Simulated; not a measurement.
# CrCs2F6, r2SCAN +U: a self-consistent calculation at fixed positions

Program: an electronic-structure code (development build), plane waves with its own PAW datasets. The cell is a known structure type with other elements put in, at an estimated volume. It was generated, and needn't be a real material.

## Input

Lengths are in Å, energies in eV and positions fractional. Keys for the starting density, mixing and convergence are left out.

```yaml
crystal:
  lattice:
    - [6.127211, 0.0, 0.0]
    - [-3.063605, 5.306324, 0.0]
    - [0.0, 0.0, 4.934905]
  atoms:
    - { symbol: Cr, position: [0.0, 0.0, 0.0] }
    - { symbol: Cs, position: [0.6667, 0.3333, 0.3072] }
    - { symbol: Cs, position: [0.3333, 0.6667, 0.6928] }
    - { symbol: F, position: [0.144, 0.856, 0.2083] }
    - { symbol: F, position: [0.144, 0.288, 0.2083] }
    - { symbol: F, position: [0.712, 0.856, 0.2083] }
    - { symbol: F, position: [0.856, 0.144, 0.7917] }
    - { symbol: F, position: [0.288, 0.144, 0.7917] }
    - { symbol: F, position: [0.856, 0.712, 0.7917] }
kpoints:
  mp_grid: { grid: [4, 4, 4], shift: [0.0, 0.0, 0.5] }
magnetization:
  spin_polarized: true
  magnetic_field: -2.29
scf:
  occupations: { method: methfessel_paxton, width: 0.0914 }
hamiltonian:
  pseudopotentials: { kind: paw }
  xc: r2scan
  hubbard:
    projectors: all-electron-ortho-atomic
    sites: [{ species: Cr, l: d, u_eff: 2.03 }]
basis:
  ecutwfc: 500
```

## Result

- Free energy: -19621.4954 eV per cell, -2180.1662 eV per atom (its zero depends on the PAW datasets)
- Energy extrapolated to zero smearing: -19621.4954 eV per cell
- Valence electrons: 74
- k-points at the start of the run: 20
- Spin: collinear
- Total spin moment of the cell: about -2.0 μB

Electrons near each atom are the smooth valence density's integral over a sphere (radii in Å: Cr 1.40, Cs 1.40, F 0.96). The spheres may overlap, only waves up to 11 Å⁻¹ are summed, and the values aren't ionic charges. The spin moments are the program's own, from other spheres that don't overlap.

| Atom | Electrons | Spin moment, μB |
|---|---|---|
| Cr 1 | 14.96 | -1.66 |
| Cs 2 | 6.69 | 0.00 |
| Cs 3 | 6.69 | 0.00 |
| F 4 | 6.74 | 0.00 |
| F 5 | 6.74 | 0.00 |
| F 6 | 6.74 | 0.00 |
| F 7 | 6.74 | 0.00 |
| F 8 | 6.74 | 0.00 |
| F 9 | 6.74 | 0.00 |

Eigenvalues of the Hubbard occupation matrices (spin up; spin down):

- Cr 1 3d: 0.14 0.14 0.18 0.28 0.28; 0.26 0.34 0.34 0.97 0.97

Long-wave Fourier components of the smooth valence density, as the integral over the cell of the density times exp(-iG·r), in electrons:

| h k l | d, Å | Re | Im |
|---|---|---|---|
| 0 1 0 | 5.306 | 18.7 | 0.00 |
| 1 0 0 | 5.306 | 18.7 | 0.00 |
| 1 -1 0 | 5.306 | 18.7 | 0.00 |
| 0 0 1 | 4.935 | 17.4 | 0.00 |
| 0 1 1 | 3.614 | 14.8 | 0.00 |
| 0 1 -1 | 3.614 | 14.3 | 0.00 |
| 1 0 1 | 3.614 | 14.3 | 0.00 |
| 1 0 -1 | 3.614 | 14.8 | 0.00 |
| 1 -1 1 | 3.614 | 14.8 | 0.00 |
| 1 -1 -1 | 3.614 | 14.3 | 0.00 |
| 1 1 0 | 3.064 | 6.20 | 0.00 |
| 1 -2 0 | 3.064 | 6.20 | 0.00 |
| 2 -1 0 | 3.064 | 6.20 | 0.00 |
| 0 2 0 | 2.653 | -7.88 | 0.00 |

This state isn't known to be the ground state.
